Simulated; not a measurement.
# Pb2Pt2, BLYP: a self-consistent calculation at fixed positions

Program: an electronic-structure code (development build), plane waves with its own PAW datasets. The cell is a known structure type with other elements put in, then strained and with its atoms displaced. It was generated, and needn't be a real material.

## Input

Lengths are in Å, energies in eV and positions fractional. Keys for the starting density, mixing and convergence are left out.

```yaml
crystal:
  lattice:
    - [4.204491, 0.003748, 0.181712]
    - [0.003748, 4.336474, 0.111998]
    - [0.22962, 0.141526, 5.54012]
  atoms:
    - { symbol: Pb, position: [0.007551, 0.501703, 0.243508] }
    - { symbol: Pb, position: [0.50899, 0.004015, 0.767323] }
    - { symbol: Pt, position: [0.001716, 0.991523, 0.002434] }
    - { symbol: Pt, position: [0.490097, 0.49777, 0.003841] }
kpoints:
  mp_grid: { grid: [4, 4, 3], shift: [0.0, 0.0, 0.0] }
magnetization:
  spin_polarized: false
scf:
  occupations: { method: gaussian, width: 0.0466 }
  lower_state_search: "off"
hamiltonian:
  pseudopotentials: { kind: paw }
  xc: blyp
basis:
  ecutwfc: 420
```

## Result

- Free energy: -48963.9051 eV per cell, -12240.9763 eV per atom (its zero depends on the PAW datasets)
- Energy extrapolated to zero smearing: -48963.9025 eV per cell
- Valence electrons: 64
- k-points at the start of the run: 26
- Spin: not polarised

Electrons near each atom are the smooth valence density's integral over a sphere (radii in Å: Pb 1.40, Pt 1.40). The spheres may overlap, only waves up to 11 Å⁻¹ are summed, and the values aren't ionic charges.

| Atom | Electrons |
|---|---|
| Pb 1 | 12.54 |
| Pb 2 | 12.52 |
| Pt 3 | 17.40 |
| Pt 4 | 17.42 |

Long-wave Fourier components of the smooth valence density, as its integral over the cell times exp(-iG·r), in electrons:

| h k l | d, Å | Re | Im |
|---|---|---|---|
| 0 0 1 | 5.520 | 32.4 | -0.66 |
| 0 1 0 | 4.332 | -0.02 | 0.40 |
| 1 0 0 | 4.193 | 0.03 | -0.91 |
| 0 1 1 | 3.496 | 0.88 | 17.8 |
| 1 0 1 | 3.484 | -1.46 | -17.9 |
| 0 1 -1 | 3.326 | 0.25 | -16.1 |
| 1 0 -1 | 3.211 | 0.32 | 14.9 |
| 1 -1 0 | 3.015 | 6.85 | 0.34 |
| 1 1 0 | 3.011 | 6.86 | 2.37 |
| 0 0 2 | 2.760 | 6.49 | 0.13 |
| 1 1 1 | 2.757 | 18.9 | 0.93 |
| 1 -1 1 | 2.675 | 18.5 | -0.47 |
| 1 -1 -1 | 2.619 | 18.0 | 0.23 |
| 1 1 -1 | 2.542 | 17.5 | 1.49 |

This state isn't known to be the ground state.
